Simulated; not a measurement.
# HF2Na, r2SCAN: a self-consistent calculation at fixed positions

Program: an electronic-structure code (development build), plane waves with its own PAW datasets. The cell matches entry 1541847 of the Crystallography Open Database, at 1.045 times its volume per atom.

## Input

Lengths are in Å, energies in eV and positions fractional. Keys for the starting density, mixing and convergence are left out.

```yaml
crystal:
  lattice:
    - [1.76283572, 1.0177763, 4.65150134]
    - [-1.76283572, 1.0177763, 4.65150134]
    - [0.0, -2.03554244, 4.65150134]
  atoms:
    - { symbol: H, position: [0.5, 0.5, 0.5] }
    - { symbol: F, position: [0.4176, 0.4176, 0.4176] }
    - { symbol: F, position: [0.5824, 0.5824, 0.5824] }
    - { symbol: Na, position: [0.0, 0.0, 0.0] }
kpoints:
  mp_grid: { grid: [6, 6, 6], shift: [0.5, 0.5, 0.5] }
magnetization:
  spin_polarized: false
scf:
  occupations: { method: fermi_dirac }
  lower_state_search: "off"
hamiltonian:
  pseudopotentials: { kind: paw }
  xc: r2scan
basis:
  ecutwfc: 500
```

## Result

- Free energy: -3127.7907 eV per cell, -781.9477 eV per atom (its zero depends on the PAW datasets)
- Energy extrapolated to zero smearing: -3127.7907 eV per cell
- Valence electrons: 24
- k-points at the start of the run: 28
- Spin: not polarised

Electrons near each atom are the smooth valence density's integral over a sphere (radii in Å: H 0.66, F 0.96, Na 1.40). The spheres may overlap, only waves up to 11 Å⁻¹ are summed, and the values aren't ionic charges.

| Atom | Electrons |
|---|---|
| H 1 | 0.88 |
| F 2 | 6.80 |
| F 3 | 6.80 |
| Na 4 | 8.32 |

Long-wave Fourier components of the smooth valence density, as its integral over the cell times exp(-iG·r), in electrons:

| h k l | d, Å | Re | Im |
|---|---|---|---|
| 1 1 1 | 4.652 | 6.78 | 0.00 |
| 1 0 0 | 2.983 | -3.39 | 0.00 |
| 0 0 1 | 2.983 | -3.39 | 0.00 |
| 0 1 0 | 2.983 | -3.39 | 0.00 |
| 1 0 1 | 2.797 | 12.3 | 0.00 |
| 0 1 1 | 2.797 | 12.3 | 0.00 |
| 1 1 0 | 2.797 | 12.3 | 0.00 |
| 2 2 2 | 2.326 | -3.12 | 0.00 |
| 2 1 1 | 2.298 | 1.80 | 0.00 |
| 1 1 2 | 2.298 | 1.80 | 0.00 |
| 1 2 1 | 2.298 | 1.80 | 0.00 |
| 2 1 2 | 2.060 | 12.3 | 0.00 |
| 1 2 2 | 2.060 | 12.3 | 0.00 |
| 2 2 1 | 2.060 | 12.3 | 0.00 |

This state isn't known to be the ground state.
